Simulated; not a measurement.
# Ge8Gd4Ir4, PBEsol: a self-consistent calculation at fixed positions

Program: an electronic-structure code (development build), plane waves with its own PAW datasets. The cell is a known structure type with other elements put in, then strained and with its atoms displaced. It was generated, and needn't be a real material.

## Input

Lengths are in Å, energies in eV and positions fractional. Keys for the starting density, mixing and convergence are left out.

```yaml
crystal:
  lattice:
    - [0.014244, 0.019438, 9.225945]
    - [4.357055, 0.055113, 0.006766]
    - [2.275158, 7.857445, -4.592206]
  atoms:
    - { symbol: Ge, position: [0.602023, 0.421997, 0.174322] }
    - { symbol: Ge, position: [0.423717, 0.644077, 0.82971] }
    - { symbol: Gd, position: [0.740042, 0.75081, 0.454723] }
    - { symbol: Gd, position: [0.321551, 0.231202, 0.596364] }
    - { symbol: Ge, position: [0.620084, 0.180746, 0.548087] }
    - { symbol: Ge, position: [0.051423, 0.737926, 0.42834] }
    - { symbol: Ge, position: [0.324488, 0.824589, 0.406075] }
    - { symbol: Ge, position: [0.887636, 0.215943, 0.567077] }
    - { symbol: Ir, position: [0.366702, 0.362216, 0.287339] }
    - { symbol: Ir, position: [0.087792, 0.639813, 0.709133] }
    - { symbol: Ir, position: [0.623349, 0.664247, 0.706225] }
    - { symbol: Ir, position: [0.890803, 0.3585, 0.292224] }
    - { symbol: Ge, position: [0.092356, 0.377934, 0.143295] }
    - { symbol: Ge, position: [0.938006, 0.526225, 0.905533] }
    - { symbol: Gd, position: [0.278039, 0.968258, 0.001594] }
    - { symbol: Gd, position: [0.747362, 0.058907, 0.970371] }
kpoints:
  mp_grid: { grid: [3, 4, 3], shift: [0.5, 0.0, 0.0] }
magnetization:
  spin_polarized: false
scf:
  occupations: { method: fermi_dirac }
  lower_state_search: "off"
hamiltonian:
  pseudopotentials: { kind: paw }
  xc: pbesol
basis:
  ecutwfc: 420
```

## Result

- Free energy: -118112.9451 eV per cell, -7382.0591 eV per atom (its zero depends on the PAW datasets)
- Energy extrapolated to zero smearing: -118111.2944 eV per cell
- Valence electrons: 252
- k-points at the start of the run: 19
- Spin: not polarised

Electrons near each atom are the smooth valence density's integral over a sphere (radii in Å: Ge 1.40, Gd 1.40, Ir 1.40). The spheres may overlap, only waves up to 11 Å⁻¹ are summed, and the values aren't ionic charges.

| Atom | Electrons |
|---|---|
| Ge 1 | 13.09 |
| Ge 2 | 13.04 |
| Gd 3 | 16.29 |
| Gd 4 | 16.03 |
| Ge 5 | 13.57 |
| Ge 6 | 13.29 |
| Ge 7 | 13.17 |
| Ge 8 | 13.42 |
| Ir 9 | 16.32 |
| Ir 10 | 15.95 |
| Ir 11 | 16.11 |
| Ir 12 | 16.10 |
| Ge 13 | 13.92 |
| Ge 14 | 13.68 |
| Gd 15 | 15.77 |
| Gd 16 | 15.83 |

Long-wave Fourier components of the smooth valence density, as its integral over the cell times exp(-iG·r), in electrons:

| h k l | d, Å | Re | Im |
|---|---|---|---|
| 1 0 0 | 7.966 | 0.40 | 4.14 |
| 1 0 -1 | 7.936 | 7.97 | -0.22 |
| 0 0 1 | 7.838 | -28.6 | 0.68 |
| 2 0 -1 | 4.613 | -12.0 | -10.3 |
| 1 0 1 | 4.555 | -2.50 | -11.8 |
| 1 0 -2 | 4.538 | 8.57 | 6.43 |
| 0 1 1 | 4.225 | -29.7 | 2.73 |
| 0 1 0 | 4.169 | -29.2 | -3.21 |
| 2 0 0 | 3.983 | -12.2 | 11.8 |
| 2 0 -2 | 3.968 | 5.49 | 9.98 |
| 1 1 0 | 3.944 | -5.65 | -2.35 |
| 1 -1 -1 | 3.934 | -0.05 | 12.3 |
| 0 0 2 | 3.919 | 13.7 | 2.74 |
| 1 1 1 | 3.559 | -0.52 | -18.6 |

This state isn't known to be the ground state.
